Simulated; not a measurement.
# Au4Tm2In2, r2SCAN: a self-consistent calculation at fixed positions

Program: an electronic-structure code (development build), plane waves with its own PAW datasets. The cell is a slab in vacuum. It was generated, and needn't be a real material.

## Input

Lengths are in Å, energies in eV and positions fractional. Keys for the starting density, mixing and convergence are left out.

```yaml
crystal:
  lattice:
    - [4.820601, 0.0, 0.0]
    - [-2.358734, 4.135825, 0.0]
    - [0.0, 0.0, 20.61182]
  atoms:
    - { symbol: Au, position: [0.541631, 0.450115, 0.116344] }
    - { symbol: Au, position: [0.241367, 0.787999, 0.306823] }
    - { symbol: Au, position: [0.224073, 0.817746, 0.015645] }
    - { symbol: Au, position: [0.898941, 0.116969, 0.209276] }
    - { symbol: Tm, position: [0.195571, 0.745568, 0.165632] }
    - { symbol: Tm, position: [0.855098, 0.052194, 0.356086] }
    - { symbol: In, position: [0.847881, 0.086682, 0.075249] }
    - { symbol: In, position: [0.549271, 0.422452, 0.265986] }
kpoints:
  mp_grid: { grid: [4, 4, 1], shift: [0.5, 0.0, 0.0] }
magnetization:
  spin_polarized: false
scf:
  occupations: { method: fermi_dirac }
  lower_state_search: standard
hamiltonian:
  pseudopotentials: { kind: paw }
  xc: r2scan
basis:
  ecutwfc: 500
```

## Result

- Free energy: -89724.1335 eV per cell, -11215.5167 eV per atom (its zero depends on the PAW datasets)
- Energy extrapolated to zero smearing: -89723.7955 eV per cell
- Valence electrons: 148
- k-points at the start of the run: 8
- Spin: not polarised

Electrons near each atom are the smooth valence density's integral over a sphere (radii in Å: Au 1.40, Tm 1.40, In 1.40). The spheres may overlap, only waves up to 11 Å⁻¹ are summed, and the values aren't ionic charges.

| Atom | Electrons |
|---|---|
| Au 1 | 17.92 |
| Au 2 | 17.98 |
| Au 3 | 17.73 |
| Au 4 | 18.00 |
| Tm 5 | 21.01 |
| Tm 6 | 20.88 |
| In 7 | 11.44 |
| In 8 | 11.50 |

Long-wave Fourier components of the smooth valence density, as the integral over the cell of the density times exp(-iG·r), in electrons:

| h k l | d, Å | Re | Im |
|---|---|---|---|
| 0 0 1 | 20.612 | 38.5 | -106 |
| 0 0 2 | 10.306 | -30.7 | -23.9 |
| 0 0 3 | 6.871 | 13.0 | -7.73 |
| 0 0 4 | 5.153 | -11.7 | -18.3 |
| 1 0 0 | 4.188 | 14.6 | -8.92 |
| 1 -1 0 | 4.142 | -15.2 | 8.21 |
| 0 1 0 | 4.136 | 22.8 | 16.4 |
| 0 0 5 | 4.122 | 0.66 | 18.6 |
| 1 0 1 | 4.104 | -4.88 | -25.7 |
| 1 0 -1 | 4.104 | -2.10 | -4.64 |
| 1 -1 1 | 4.061 | 0.19 | -6.45 |
| 1 -1 -1 | 4.061 | -19.7 | -20.0 |
| 0 1 1 | 4.055 | 0.97 | -2.16 |
| 0 1 -1 | 4.055 | -12.4 | 24.7 |

This state isn't known to be the ground state. Spin polarisation was switched off, and a magnetic state may lie much lower.
